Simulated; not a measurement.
# BaDy2CoO5, a composed functional: a self-consistent calculation at fixed positions

Program: an electronic-structure code (development build), plane waves with its own PAW datasets. The cell is a slab in vacuum. It was generated, and needn't be a real material.

## Input

Lengths are in Å, energies in eV and positions fractional. Keys for the starting density, mixing and convergence are left out.

```yaml
crystal:
  lattice:
    - [3.776708, 0.0, 0.0]
    - [0.00658, 6.168087, 0.0]
    - [0.0, 0.0, 18.577264]
  atoms:
    - { symbol: Ba, position: [0.783981, 0.273075, 0.156218] }
    - { symbol: Dy, position: [0.837112, 0.760978, 0.027902] }
    - { symbol: Dy, position: [0.808937, 0.792521, 0.287806] }
    - { symbol: Co, position: [0.278788, 0.775374, 0.160789] }
    - { symbol: O, position: [0.701674, 0.802507, 0.152101] }
    - { symbol: O, position: [0.291323, 0.518767, 0.258471] }
    - { symbol: O, position: [0.27642, 0.020637, 0.259656] }
    - { symbol: O, position: [0.242045, 0.972061, 0.080927] }
    - { symbol: O, position: [0.166408, 0.523813, 0.064296] }
kpoints:
  mp_grid: { grid: [5, 3, 1], shift: [0.5, 0.0, 0.0] }
magnetization:
  spin_polarized: false
scf:
  occupations: { method: fermi_dirac }
  lower_state_search: standard
hamiltonian:
  pseudopotentials: { kind: paw }
  xc: { exchange: r2scan, correlation: pbesol }
basis:
  ecutwfc: 500
```

## Result

- Free energy: -35214.4739 eV per cell, -3912.7193 eV per atom (its zero depends on the PAW datasets)
- Energy extrapolated to zero smearing: -35214.1424 eV per cell
- Valence electrons: 97
- k-points at the start of the run: 8
- Spin: not polarised

Electrons near each atom are the smooth valence density's integral over a sphere (radii in Å: Ba 1.40, Dy 1.40, Co 1.39, O 0.95). The spheres may overlap, only waves up to 11 Å⁻¹ are summed, and the values aren't ionic charges.

| Atom | Electrons |
|---|---|
| Ba 1 | 7.31 |
| Dy 2 | 18.02 |
| Dy 3 | 17.72 |
| Co 4 | 17.51 |
| O 5 | 5.88 |
| O 6 | 5.52 |
| O 7 | 5.56 |
| O 8 | 5.67 |
| O 9 | 5.65 |

Long-wave Fourier components of the smooth valence density, as the integral over the cell of the density times exp(-iG·r), in electrons:

| h k l | d, Å | Re | Im |
|---|---|---|---|
| 0 0 1 | 18.577 | 42.6 | -67.0 |
| 0 0 2 | 9.289 | -16.2 | -34.3 |
| 0 0 3 | 6.192 | 2.51 | -0.02 |
| 0 1 0 | 6.168 | 8.86 | 49.0 |
| 0 1 1 | 5.854 | 32.6 | 14.1 |
| 0 1 -1 | 5.854 | -29.5 | 29.6 |
| 0 1 2 | 5.138 | 7.43 | -5.41 |
| 0 1 -2 | 5.138 | -17.4 | -1.26 |
| 0 0 4 | 4.644 | 12.1 | -17.4 |
| 0 1 3 | 4.370 | -1.10 | 11.4 |
| 0 1 -3 | 4.370 | -1.19 | 8.19 |
| 1 0 0 | 3.777 | 10.4 | 1.92 |
| 0 0 5 | 3.716 | -7.83 | -11.5 |
| 0 1 4 | 3.710 | 10.6 | 8.77 |

This state isn't known to be the ground state. Spin polarisation was switched off, and a magnetic state may lie much lower.
